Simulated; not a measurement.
# RbC2N2S2, r2SCAN: a self-consistent calculation at fixed positions

Program: an electronic-structure code (development build), plane waves with its own PAW datasets. The cell is a known structure type with other elements put in, at an estimated volume. It was generated, and needn't be a real material.

## Input

Lengths are in Å, energies in eV and positions fractional. Keys for the starting density, mixing and convergence are left out.

```yaml
crystal:
  lattice:
    - [0.0, 4.137346, 0.0]
    - [5.884353, -2.068673, 0.0]
    - [1.871826, 0.0, -6.587684]
  atoms:
    - { symbol: Rb, position: [0.0, 0.0, 0.0] }
    - { symbol: C, position: [0.76443, 0.52886, 0.78138] }
    - { symbol: C, position: [0.23557, 0.47114, 0.21862] }
    - { symbol: "N", position: [0.86195, 0.7239, 0.82706] }
    - { symbol: "N", position: [0.13805, 0.2761, 0.17294] }
    - { symbol: S, position: [0.61852, 0.23704, 0.73194] }
    - { symbol: S, position: [0.38148, 0.76296, 0.26806] }
kpoints:
  mp_grid: { grid: [5, 3, 3], shift: [0.5, 0.0, 0.0] }
magnetization:
  spin_polarized: false
scf:
  occupations: { method: fermi_dirac }
  lower_state_search: "off"
hamiltonian:
  pseudopotentials: { kind: paw }
  xc: r2scan
basis:
  ecutwfc: 500
```

## Result

- Free energy: -6357.2571 eV per cell, -908.1796 eV per atom (its zero depends on the PAW datasets)
- Energy extrapolated to zero smearing: -6357.1570 eV per cell
- Valence electrons: 39
- k-points at the start of the run: 23
- Spin: not polarised

Electrons near each atom are the smooth valence density's integral over a sphere (radii in Å: Rb 1.40, C 1.06, N 1.02, S 1.32). The spheres may overlap, only waves up to 11 Å⁻¹ are summed, and the values aren't ionic charges.

| Atom | Electrons |
|---|---|
| Rb 1 | 7.78 |
| C 2 | 4.22 |
| C 3 | 4.22 |
| N 4 | 5.08 |
| N 5 | 5.08 |
| S 6 | 5.26 |
| S 7 | 5.26 |

Long-wave Fourier components of the smooth valence density, as its integral over the cell times exp(-iG·r), in electrons:

| h k l | d, Å | Re | Im |
|---|---|---|---|
| 0 0 1 | 6.588 | 11.9 | 0.00 |
| 0 1 0 | 5.660 | -0.24 | 0.00 |
| 0 1 1 | 5.026 | 4.62 | 0.00 |
| 1 0 0 | 3.886 | 5.98 | 0.00 |
| 1 -1 0 | 3.886 | 5.98 | 0.00 |
| 0 1 -1 | 3.809 | 4.65 | 0.00 |
| 1 0 1 | 3.494 | -6.35 | 0.00 |
| 1 -1 -1 | 3.494 | -6.35 | 0.00 |
| 0 0 2 | 3.294 | -9.33 | 0.00 |
| 0 1 2 | 3.260 | 1.71 | 0.00 |
| 1 0 -1 | 3.217 | 20.3 | 0.00 |
| 1 -1 1 | 3.217 | 20.3 | 0.00 |
| 0 2 1 | 2.904 | 6.66 | 0.00 |
| 0 2 0 | 2.830 | -3.23 | 0.00 |

This state isn't known to be the ground state.
